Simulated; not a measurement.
# Tl3SbS3Se, r2SCAN: a self-consistent calculation at fixed positions

Program: an electronic-structure code (development build), plane waves with its own PAW datasets. The cell is a crystal's, with a point defect. It was generated, and needn't be a real material.

## Input

Lengths are in Å, energies in eV and positions fractional. Keys for the starting density, mixing and convergence are left out.

```yaml
crystal:
  lattice:
    - [6.397348, -0.068313, 0.056811]
    - [-1.815099, 6.190501, -0.066058]
    - [-1.674031, -2.351067, 5.616604]
  atoms:
    - { symbol: Tl, position: [0.009789, 0.978123, 0.604988] }
    - { symbol: Tl, position: [0.639719, 0.904162, 0.002151] }
    - { symbol: Tl, position: [0.001494, 0.597402, 0.017237] }
    - { symbol: Sb, position: [0.44822, 0.450928, 0.454971] }
    - { symbol: S, position: [0.418839, 0.425835, 0.024652] }
    - { symbol: S, position: [0.034699, 0.424172, 0.433328] }
    - { symbol: S, position: [0.419776, 0.061812, 0.32728] }
    - { symbol: Se, position: [0.090609, 0.036683, 0.115074] }
kpoints:
  mp_grid: { grid: [3, 3, 3], shift: [0.5, 0.5, 0.5] }
magnetization:
  spin_polarized: false
scf:
  occupations: { method: fermi_dirac }
  lower_state_search: "off"
hamiltonian:
  pseudopotentials: { kind: paw }
  xc: r2scan
basis:
  ecutwfc: 500
```

## Result

- Free energy: -49069.4159 eV per cell, -6133.6770 eV per atom (its zero depends on the PAW datasets)
- Energy extrapolated to zero smearing: -49069.4018 eV per cell
- Valence electrons: 88
- k-points at the start of the run: 14
- Spin: not polarised

Electrons near each atom are the smooth valence density's integral over a sphere (radii in Å: Tl 1.40, Sb 1.40, S 1.32, Se 1.40). The spheres may overlap, only waves up to 11 Å⁻¹ are summed, and the values aren't ionic charges.

| Atom | Electrons |
|---|---|
| Tl 1 | 11.16 |
| Tl 2 | 11.26 |
| Tl 3 | 11.29 |
| Sb 4 | 13.06 |
| S 5 | 5.19 |
| S 6 | 5.19 |
| S 7 | 5.57 |
| Se 8 | 15.47 |

Long-wave Fourier components of the smooth valence density, as its integral over the cell times exp(-iG·r), in electrons:

| h k l | d, Å | Re | Im |
|---|---|---|---|
| 1 0 0 | 5.686 | 10.9 | -9.90 |
| 0 1 0 | 5.669 | 8.00 | 0.30 |
| 0 0 1 | 5.612 | 9.59 | -14.5 |
| 1 -1 0 | 5.161 | 23.9 | -2.39 |
| 0 1 -1 | 5.128 | 16.9 | 12.3 |
| 1 0 -1 | 5.031 | 17.0 | 3.09 |
| 1 -1 1 | 3.845 | -12.0 | -1.14 |
| 1 1 -1 | 3.772 | -12.1 | -3.94 |
| 1 -1 -1 | 3.754 | -4.80 | 3.28 |
| 1 0 1 | 3.413 | 1.98 | 5.99 |
| 1 1 0 | 3.399 | 5.45 | 6.04 |
| 0 1 1 | 3.377 | 5.08 | 8.49 |
| 2 -1 0 | 3.074 | -9.10 | -19.0 |
| 1 -2 0 | 3.066 | 12.9 | 7.64 |

This state isn't known to be the ground state.
